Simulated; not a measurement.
# Bi4Sm2Au2, r2SCAN: a self-consistent calculation at fixed positions

Program: an electronic-structure code (development build), plane waves with its own PAW datasets. The cell is strained, with displaced atoms. It was generated, and needn't be a real material.

## Input

Lengths are in Å, energies in eV and positions fractional. Keys for the starting density, mixing and convergence are left out.

```yaml
crystal:
  lattice:
    - [4.57058, -0.014616, -0.00658]
    - [-0.014616, 4.577059, 0.007441]
    - [-0.013946, 0.015771, 9.707345]
  atoms:
    - { symbol: Bi, position: [0.247861, 0.281405, 0.800186] }
    - { symbol: Bi, position: [0.787458, 0.784424, 0.178957] }
    - { symbol: Sm, position: [0.774, 0.753229, 0.750478] }
    - { symbol: Sm, position: [0.22062, 0.238551, 0.245258] }
    - { symbol: Bi, position: [0.726735, 0.249636, 0.495117] }
    - { symbol: Bi, position: [0.222267, 0.764813, 0.490051] }
    - { symbol: Au, position: [0.759556, 0.208611, 0.012854] }
    - { symbol: Au, position: [0.214113, 0.747944, 0.968479] }
kpoints:
  mp_grid: { grid: [4, 4, 2], shift: [0.0, 0.0, 0.0] }
magnetization:
  spin_polarized: false
scf:
  occupations: { method: fermi_dirac }
  lower_state_search: standard
hamiltonian:
  pseudopotentials: { kind: paw }
  xc: r2scan
basis:
  ecutwfc: 500
```

## Result

- Free energy: -92481.3051 eV per cell, -11560.1631 eV per atom (its zero depends on the PAW datasets)
- Energy extrapolated to zero smearing: -92481.1637 eV per cell
- Valence electrons: 130
- k-points at the start of the run: 20
- Spin: not polarised

Electrons near each atom are the smooth valence density's integral over a sphere (radii in Å: Bi 1.40, Sm 1.40, Au 1.40). The spheres may overlap, only waves up to 11 Å⁻¹ are summed, and the values aren't ionic charges.

| Atom | Electrons |
|---|---|
| Bi 1 | 12.99 |
| Bi 2 | 13.07 |
| Sm 3 | 13.74 |
| Sm 4 | 13.75 |
| Bi 5 | 12.93 |
| Bi 6 | 12.93 |
| Au 7 | 17.98 |
| Au 8 | 17.96 |

Long-wave Fourier components of the smooth valence density, as the integral over the cell of the density times exp(-iG·r), in electrons:

| h k l | d, Å | Re | Im |
|---|---|---|---|
| 0 0 1 | 9.707 | 18.7 | 1.48 |
| 0 0 2 | 4.854 | 11.9 | 2.85 |
| 0 1 0 | 4.577 | 6.10 | 0.45 |
| 1 0 0 | 4.571 | 11.4 | 0.18 |
| 0 1 1 | 4.145 | -4.10 | -3.72 |
| 1 0 -1 | 4.140 | 4.17 | 3.29 |
| 0 1 -1 | 4.135 | 9.93 | 6.21 |
| 1 0 1 | 4.130 | 5.72 | -0.55 |
| 0 1 2 | 3.335 | 6.87 | -1.96 |
| 1 0 -2 | 3.332 | -19.6 | 3.39 |
| 0 1 -2 | 3.325 | -0.38 | 4.02 |
| 1 0 2 | 3.323 | 17.7 | 2.29 |
| 1 -1 0 | 3.244 | -5.58 | -0.75 |
| 0 0 3 | 3.236 | -10.6 | -1.45 |

This state isn't known to be the ground state. Spin polarisation was switched off, and a magnetic state may lie much lower.
